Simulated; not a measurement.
# CdBr2, PBE: a self-consistent calculation at fixed positions

Program: an electronic-structure code (development build), plane waves with its own PAW datasets. The cell is a known structure type with other elements put in, at an estimated volume. It was generated, and needn't be a real material.

## Input

Lengths are in Å, energies in eV and positions fractional. Keys for the starting density, mixing and convergence are left out.

```yaml
crystal:
  lattice:
    - [1.2595, -3.872898, 0.0]
    - [0.0, 2.141247, -3.464211]
    - [6.584224, 0.0, 0.0]
  atoms:
    - { symbol: Cd, position: [0.0, 0.0, 0.0] }
    - { symbol: Br, position: [0.5, 0.75, 0.75] }
    - { symbol: Br, position: [0.5, 0.25, 0.25] }
kpoints:
  mp_grid: { grid: [6, 5, 3], shift: [0.5, 0.5, 0.0] }
magnetization:
  spin_polarized: false
scf:
  occupations: { method: fermi_dirac }
  lower_state_search: "off"
hamiltonian:
  pseudopotentials: { kind: paw }
  xc: pbe
basis:
  ecutwfc: 420
```

## Result

- Free energy: -13823.4258 eV per cell, -4607.8086 eV per atom (its zero depends on the PAW datasets)
- Energy extrapolated to zero smearing: -13823.4258 eV per cell
- Valence electrons: 34
- k-points at the start of the run: 45
- Spin: not polarised

Electrons near each atom are the smooth valence density's integral over a sphere (radii in Å: Cd 1.40, Br 1.40). The spheres may overlap, only waves up to 11 Å⁻¹ are summed, and the values aren't ionic charges.

| Atom | Electrons |
|---|---|
| Cd 1 | 18.55 |
| Br 2 | 6.06 |
| Br 3 | 6.06 |

Long-wave Fourier components of the smooth valence density, as its integral over the cell times exp(-iG·r), in electrons:

| h k l | d, Å | Re | Im |
|---|---|---|---|
| 0 0 1 | 6.150 | 17.8 | 0.00 |
| 0 1 0 | 3.464 | 14.6 | 0.00 |
| 1 0 1 | 3.464 | 14.6 | 0.00 |
| 1 -1 0 | 3.464 | 14.6 | 0.00 |
| 0 1 1 | 3.294 | 7.50 | 0.00 |
| 1 -1 1 | 3.294 | 7.50 | 0.00 |
| 1 0 0 | 3.294 | 7.50 | 0.00 |
| 0 0 2 | 3.075 | 7.73 | 0.00 |
| 1 0 2 | 2.802 | 17.8 | 0.00 |
| 0 1 -1 | 2.802 | 17.8 | 0.00 |
| 1 -1 -1 | 2.802 | 17.8 | 0.00 |
| 1 -1 2 | 2.550 | 11.8 | 0.00 |
| 0 1 2 | 2.550 | 11.8 | 0.00 |
| 1 0 -1 | 2.550 | 11.8 | 0.00 |

This state isn't known to be the ground state.
